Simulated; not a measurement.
# Sr2Pd2Pb2, a composed functional: a self-consistent calculation at fixed positions

Program: an electronic-structure code (development build), plane waves with its own PAW datasets. The cell is a known structure type with other elements put in, at an estimated volume. It was generated, and needn't be a real material.

## Input

Lengths are in Å, energies in eV and positions fractional. Keys for the starting density, mixing and convergence are left out.

```yaml
crystal:
  lattice:
    - [2.33339233, 4.04155222, 0.0]
    - [-2.33339233, 4.04155222, 0.0]
    - [0.0, 0.0, 8.4449834]
  atoms:
    - { symbol: Sr, position: [0.3333, 0.3334, 0.25], spin: 0.0 }
    - { symbol: Sr, position: [0.6666, 0.6667, 0.75], spin: 0.0 }
    - { symbol: Pd, position: [0.0, 0.0, 0.0], spin: 1.0 }
    - { symbol: Pd, position: [0.0, 0.0, 0.5], spin: -1.0 }
    - { symbol: Pb, position: [0.3333, 0.3334, 0.75], spin: 0.0 }
    - { symbol: Pb, position: [0.6666, 0.6667, 0.25], spin: 0.0 }
kpoints:
  mp_grid: { grid: [5, 5, 2], shift: [0, 0, 0] }
magnetization:
  spin_polarized: true
scf:
  occupations: { method: gaussian, width: 0.0391 }
hamiltonian:
  pseudopotentials: { kind: paw }
  xc: { preset: r2scan0, exx: 0.19 }
basis:
  ecutwfc: 500
```

## Result

- Free energy: -44913.6474 eV per cell, -7485.6079 eV per atom (its zero depends on the PAW datasets)
- Energy extrapolated to zero smearing: -44913.6474 eV per cell
- Valence electrons: 84
- k-points at the start of the run: 18
- Spin: collinear
- Total spin moment of the cell: about 0.0 μB

Electrons near each atom are the smooth valence density's integral over a sphere (radii in Å: Sr 1.40, Pd 1.40, Pb 1.40). The spheres may overlap, only waves up to 11 Å⁻¹ are summed, and the values aren't ionic charges. The spin moments are the program's own, from other spheres that don't overlap.

| Atom | Electrons | Spin moment, μB |
|---|---|---|
| Sr 1 | 8.30 | 0.00 |
| Sr 2 | 8.30 | 0.00 |
| Pd 3 | 17.11 | 0.01 |
| Pd 4 | 17.11 | -0.01 |
| Pb 5 | 12.24 | 0.00 |
| Pb 6 | 12.24 | 0.00 |

Long-wave Fourier components of the smooth valence density, as its integral over the cell times exp(-iG·r), in electrons:

| h k l | d, Å | Re | Im |
|---|---|---|---|
| 0 0 2 | 4.223 | -3.86 | 0.00 |
| 0 1 0 | 4.042 | 12.5 | 0.00 |
| 1 0 0 | 4.042 | 12.5 | 0.00 |
| 1 1 0 | 4.042 | 12.5 | 0.00 |
| 0 1 1 | 3.646 | 5.77 | 0.00 |
| 0 1 -1 | 3.646 | -5.77 | 0.00 |
| 1 0 1 | 3.646 | 5.77 | 0.00 |
| 1 0 -1 | 3.646 | -5.77 | 0.00 |
| 1 1 1 | 3.646 | -5.78 | 0.00 |
| 1 1 -1 | 3.646 | 5.78 | 0.00 |
| 0 1 2 | 2.920 | 34.6 | 0.00 |
| 0 1 -2 | 2.920 | 34.6 | 0.00 |
| 1 0 2 | 2.920 | 34.6 | 0.00 |
| 1 0 -2 | 2.920 | 34.6 | 0.00 |

This state isn't known to be the ground state.
